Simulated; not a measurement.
# CsSbAg5S2, PBE: a self-consistent calculation at fixed positions

Program: an electronic-structure code (development build), plane waves with its own PAW datasets. The cell is a known structure type with other elements put in, at an estimated volume. It was generated, and needn't be a real material.

## Input

Lengths are in Å, energies in eV and positions fractional. Keys for the starting density, mixing and convergence are left out.

```yaml
crystal:
  lattice:
    - [4.229059, 0.0, 0.0]
    - [0.0, 4.229059, 0.0]
    - [0.0, 0.0, 11.022009]
  atoms:
    - { symbol: Cs, position: [0.5, 0.5, 0.5] }
    - { symbol: Sb, position: [0.5, 0.5, 0.0] }
    - { symbol: Ag, position: [0.0, 0.0, 0.0] }
    - { symbol: Ag, position: [0.0, 0.5, 0.19644] }
    - { symbol: Ag, position: [0.5, 0.0, 0.19644] }
    - { symbol: Ag, position: [0.0, 0.5, 0.80356] }
    - { symbol: Ag, position: [0.5, 0.0, 0.80356] }
    - { symbol: S, position: [0.0, 0.0, 0.31865] }
    - { symbol: S, position: [0.0, 0.0, 0.68135] }
kpoints:
  mp_grid: { grid: [4, 4, 2], shift: [0.5, 0.5, 0.5] }
magnetization:
  spin_polarized: false
scf:
  occupations: { method: fermi_dirac }
  lower_state_search: "off"
hamiltonian:
  pseudopotentials: { kind: paw }
  xc: pbe
basis:
  ecutwfc: 420
```

## Result

- Free energy: -51914.2932 eV per cell, -5768.2548 eV per atom (its zero depends on the PAW datasets)
- Energy extrapolated to zero smearing: -51914.2358 eV per cell
- Valence electrons: 131
- k-points at the start of the run: 3
- Spin: not polarised

Electrons near each atom are the smooth valence density's integral over a sphere (radii in Å: Cs 1.40, Sb 1.40, Ag 1.40, S 1.32). The spheres may overlap, only waves up to 11 Å⁻¹ are summed, and the values aren't ionic charges.

| Atom | Electrons |
|---|---|
| Cs 1 | 6.70 |
| Sb 2 | 13.08 |
| Ag 3 | 18.03 |
| Ag 4 | 18.12 |
| Ag 5 | 18.12 |
| Ag 6 | 18.12 |
| Ag 7 | 18.12 |
| S 8 | 5.37 |
| S 9 | 5.37 |

Long-wave Fourier components of the smooth valence density, as its integral over the cell times exp(-iG·r), in electrons:

| h k l | d, Å | Re | Im |
|---|---|---|---|
| 0 0 1 | 11.022 | 44.0 | 0.00 |
| 0 0 2 | 5.511 | -22.8 | 0.00 |
| 0 1 0 | 4.229 | 7.21 | 0.00 |
| 1 0 0 | 4.229 | 7.21 | 0.00 |
| 0 1 1 | 3.948 | 5.45 | 0.00 |
| 0 1 -1 | 3.948 | 5.45 | 0.00 |
| 1 0 1 | 3.948 | 5.45 | 0.00 |
| 1 0 -1 | 3.948 | 5.45 | 0.00 |
| 0 0 3 | 3.674 | -21.3 | 0.00 |
| 0 1 2 | 3.355 | -3.73 | 0.00 |
| 0 1 -2 | 3.355 | -3.73 | 0.00 |
| 1 0 2 | 3.355 | -3.73 | 0.00 |
| 1 0 -2 | 3.355 | -3.73 | 0.00 |
| 1 1 0 | 2.990 | -20.7 | 0.00 |

This state isn't known to be the ground state.
